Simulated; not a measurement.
# Ba3Bi3Na3, r2SCAN0: a self-consistent calculation at fixed positions

Program: an electronic-structure code (development build), plane waves with its own PAW datasets. The cell is strained, with displaced atoms. It was generated, and needn't be a real material.

## Input

Lengths are in Å, energies in eV and positions fractional. Keys for the starting density, mixing and convergence are left out.

```yaml
crystal:
  lattice:
    - [4.10608, 7.725733, -0.119558]
    - [-4.332234, 7.856303, 0.106436]
    - [-0.133924, -0.00449, 5.096442]
  atoms:
    - { symbol: Ba, position: [0.423435, 0.588278, 0.040792] }
    - { symbol: Ba, position: [0.575059, 0.999585, 0.021576] }
    - { symbol: Ba, position: [0.016016, 0.421478, 0.990003] }
    - { symbol: Bi, position: [0.029358, 0.013419, 0.975279] }
    - { symbol: Na, position: [0.23575, 3.0e-05, 0.500098] }
    - { symbol: Na, position: [0.003921, 0.765047, 0.511581] }
    - { symbol: Na, position: [0.790697, 0.210698, 0.490407] }
    - { symbol: Bi, position: [0.676018, 0.650411, 0.494396] }
    - { symbol: Bi, position: [0.316768, 0.351063, 0.489252] }
kpoints:
  mp_grid: { grid: [2, 1, 2], shift: [0, 0, 0] }
magnetization:
  spin_polarized: false
scf:
  occupations: { method: cold, width: 0.1114 }
hamiltonian:
  pseudopotentials: { kind: paw }
  xc: r2scan0
basis:
  ecutwfc: 500
```

## Result

The hybrid ran on the mesh above. Its free energy and density were then corrected to a 3×3×4 mesh, by adding the change that an r2SCAN run showed between the two meshes.

- Free energy: -59593.5565 eV per cell, -6621.5063 eV per atom (its zero depends on the PAW datasets)
- Valence electrons: 102
- k-points at the start of the run: 4
- Spin: not polarised

Electrons near each atom are the smooth valence density's integral over a sphere (radii in Å: Ba 1.40, Bi 1.40, Na 1.40). The spheres may overlap, only waves up to 11 Å⁻¹ are summed, and the values aren't ionic charges.

| Atom | Electrons |
|---|---|
| Ba 1 | 7.33 |
| Ba 2 | 7.30 |
| Ba 3 | 7.35 |
| Bi 4 | 12.99 |
| Na 5 | 8.29 |
| Na 6 | 8.24 |
| Na 7 | 8.27 |
| Bi 8 | 12.99 |
| Bi 9 | 13.00 |

Long-wave Fourier components of the smooth valence density, as the integral over the cell of the density times exp(-iG·r), in electrons:

| h k l | d, Å | Re | Im |
|---|---|---|---|
| 1 1 0 | 7.788 | 3.57 | -4.06 |
| 0 1 0 | 7.507 | 2.75 | -0.42 |
| 1 0 0 | 7.320 | 6.64 | -4.08 |
| 0 0 1 | 5.091 | -16.5 | -1.36 |
| 1 2 0 | 4.481 | 21.8 | -6.42 |
| 2 1 0 | 4.362 | 20.4 | 0.99 |
| 0 1 1 | 4.306 | 9.39 | 1.48 |
| 1 0 -1 | 4.276 | 5.62 | -6.71 |
| 1 1 -1 | 4.267 | 6.54 | -3.31 |
| 1 1 1 | 4.256 | 7.63 | -1.83 |
| 1 -1 0 | 4.213 | 20.0 | -1.54 |
| 0 1 -1 | 4.126 | 9.36 | -3.29 |
| 1 0 1 | 4.090 | 5.55 | 2.80 |
| 2 2 0 | 3.894 | 2.17 | -6.48 |

This state isn't known to be the ground state.
